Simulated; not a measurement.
# O10RbNb3Sr2, PBE: a self-consistent calculation at fixed positions

Program: an electronic-structure code (development build), plane waves with its own PAW datasets. The cell is disordered. It was generated, and needn't be a real material.

## Input

Lengths are in Å, energies in eV and positions fractional. Keys for the starting density, mixing and convergence are left out.

```yaml
crystal:
  lattice:
    - [6.680327, -0.296084, 0.052317]
    - [-0.303868, 6.562175, 0.470293]
    - [0.74329, 0.395172, 6.032912]
  atoms:
    - { symbol: O, position: [0.421084, 0.24864, 0.193566] }
    - { symbol: O, position: [0.976725, 0.680982, 0.032596] }
    - { symbol: O, position: [0.892626, 0.434379, 0.945984] }
    - { symbol: O, position: [0.200723, 0.371154, 0.148799] }
    - { symbol: O, position: [0.537782, 0.453038, 0.704872] }
    - { symbol: O, position: [0.773636, 0.640684, 0.257488] }
    - { symbol: Rb, position: [0.274714, 0.094484, 0.790162] }
    - { symbol: O, position: [0.220763, 0.491186, 0.865263] }
    - { symbol: O, position: [0.991832, 0.224007, 0.092986] }
    - { symbol: Nb, position: [0.679844, 0.014313, 0.154324] }
    - { symbol: Nb, position: [0.485015, 0.612071, 0.06489] }
    - { symbol: Nb, position: [0.234426, 0.885171, 0.320864] }
    - { symbol: Sr, position: [0.83025, 0.809179, 0.670325] }
    - { symbol: Sr, position: [0.932291, 0.358474, 0.492366] }
    - { symbol: O, position: [0.625198, 0.092474, 0.523806] }
    - { symbol: O, position: [0.55002, 0.338143, 0.436776] }
kpoints:
  mp_grid: { grid: [3, 3, 3], shift: [0.5, 0.0, 0.5] }
magnetization:
  spin_polarized: false
scf:
  occupations: { method: fermi_dirac, width: 0.1199 }
  lower_state_search: "off"
hamiltonian:
  pseudopotentials: { kind: paw }
  xc: pbe
basis:
  ecutwfc: 420
```

## Result

- Free energy: -29658.5019 eV per cell, -1853.6564 eV per atom (its zero depends on the PAW datasets)
- Energy extrapolated to zero smearing: -29658.1828 eV per cell
- Valence electrons: 128
- k-points at the start of the run: 14
- Spin: not polarised

Electrons near each atom are the smooth valence density's integral over a sphere (radii in Å: O 0.95, Rb 1.40, Nb 1.40, Sr 1.40). The spheres may overlap, only waves up to 11 Å⁻¹ are summed, and the values aren't ionic charges.

| Atom | Electrons |
|---|---|
| O 1 | 5.45 |
| O 2 | 5.34 |
| O 3 | 5.36 |
| O 4 | 5.45 |
| O 5 | 5.36 |
| O 6 | 5.42 |
| Rb 7 | 7.54 |
| O 8 | 5.34 |
| O 9 | 5.45 |
| Nb 10 | 10.94 |
| Nb 11 | 10.93 |
| Nb 12 | 11.03 |
| Sr 13 | 8.12 |
| Sr 14 | 8.04 |
| O 15 | 5.49 |
| O 16 | 5.32 |

Long-wave Fourier components of the smooth valence density, as its integral over the cell times exp(-iG·r), in electrons:

| h k l | d, Å | Re | Im |
|---|---|---|---|
| 1 0 0 | 6.594 | -5.30 | 4.81 |
| 0 1 0 | 6.492 | -8.58 | -7.23 |
| 0 0 1 | 5.980 | 13.3 | -18.7 |
| 1 -1 0 | 4.898 | 1.96 | -2.85 |
| 1 0 1 | 4.776 | 3.39 | -3.47 |
| 0 1 1 | 4.750 | -11.4 | -1.52 |
| 1 1 0 | 4.395 | -7.76 | 3.87 |
| 1 0 -1 | 4.150 | 4.40 | -12.2 |
| 0 1 -1 | 4.115 | -11.6 | 11.3 |
| 1 1 1 | 3.915 | -9.31 | -2.26 |
| 1 -1 -1 | 3.796 | 4.20 | 9.00 |
| 1 -1 1 | 3.783 | 9.17 | 22.4 |
| 2 0 0 | 3.297 | -0.57 | 1.63 |
| 1 1 -1 | 3.258 | -5.55 | -0.90 |

This state isn't known to be the ground state.
